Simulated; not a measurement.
# O2LiCr, CAM-B3LYP: a self-consistent calculation at fixed positions

Program: an electronic-structure code (development build), plane waves with its own PAW datasets. The cell is strained, with displaced atoms. It was generated, and needn't be a real material.

## Input

Lengths are in Å, energies in eV and positions fractional. Keys for the starting density, mixing and convergence are left out.

```yaml
crystal:
  lattice:
    - [2.911441, 0.00235, 0.006428]
    - [-1.453685, 2.491357, -0.014419]
    - [0.009301, -1.68314, 4.771504]
  atoms:
    - { symbol: O, position: [0.228782, 0.483405, 0.727427], spin: 0.0 }
    - { symbol: O, position: [0.754957, 0.523363, 0.288733], spin: 0.0 }
    - { symbol: Li, position: [0.002659, 0.025127, 0.005435], spin: 0.0 }
    - { symbol: Cr, position: [0.500516, 0.980285, 0.494057], spin: 3.0 }
kpoints:
  mp_grid: { grid: [4, 5, 2], shift: [0, 0, 0] }
magnetization:
  spin_polarized: true
scf:
  occupations: { method: fermi_dirac, width: 0.0501 }
hamiltonian:
  pseudopotentials: { kind: paw }
  xc: cam_b3lyp
basis:
  ecutwfc: 420
```

## Result

The hybrid ran on the mesh above. Its free energy and density were then corrected to a 7×8×4 mesh, by adding the change that a BLYP run showed between the two meshes.

- Free energy: -4731.2005 eV per cell, -1182.8001 eV per atom (its zero depends on the PAW datasets)
- Valence electrons: 29
- k-points at the start of the run: 22
- Spin: collinear
- Total spin moment of the cell: about 3.0 μB

Electrons near each atom are the smooth valence density's integral over a sphere (radii in Å: O 0.95, Li 1.40, Cr 1.40). The spheres may overlap, only waves up to 11 Å⁻¹ are summed, and the values aren't ionic charges. The spin moments are the program's own, from other spheres that don't overlap.

| Atom | Electrons | Spin moment, μB |
|---|---|---|
| O 1 | 5.81 | 0.04 |
| O 2 | 5.87 | 0.05 |
| Li 3 | 3.29 | 0.00 |
| Cr 4 | 14.35 | 2.36 |

Long-wave Fourier components of the smooth valence density, as the integral over the cell of the density times exp(-iG·r), in electrons:

| h k l | d, Å | Re | Im |
|---|---|---|---|
| 0 0 1 | 4.764 | -11.2 | -0.37 |
| 1 0 0 | 2.478 | -5.77 | 0.04 |
| 1 -1 0 | 2.471 | -6.01 | 1.27 |
| 0 1 -1 | 2.459 | -5.82 | -0.90 |
| 0 0 2 | 2.382 | 2.51 | 1.20 |
| 1 -1 1 | 2.376 | 1.96 | -0.69 |
| 1 0 -1 | 2.374 | 1.99 | -1.06 |
| 0 1 0 | 2.347 | 1.90 | 0.86 |
| 1 0 1 | 2.056 | 14.5 | 0.16 |
| 0 1 -2 | 2.053 | 14.4 | 0.69 |
| 1 -1 -1 | 2.047 | 14.3 | -0.09 |
| 1 -1 2 | 1.895 | -2.90 | 0.40 |
| 1 0 -2 | 1.889 | -3.10 | 0.81 |
| 0 1 1 | 1.870 | -2.92 | -1.38 |

This state isn't known to be the ground state. The atoms' spin moments are those before the correction to the finer mesh. A hybrid can settle in a wrong state on a partly filled d or f shell, so these values are doubtful.
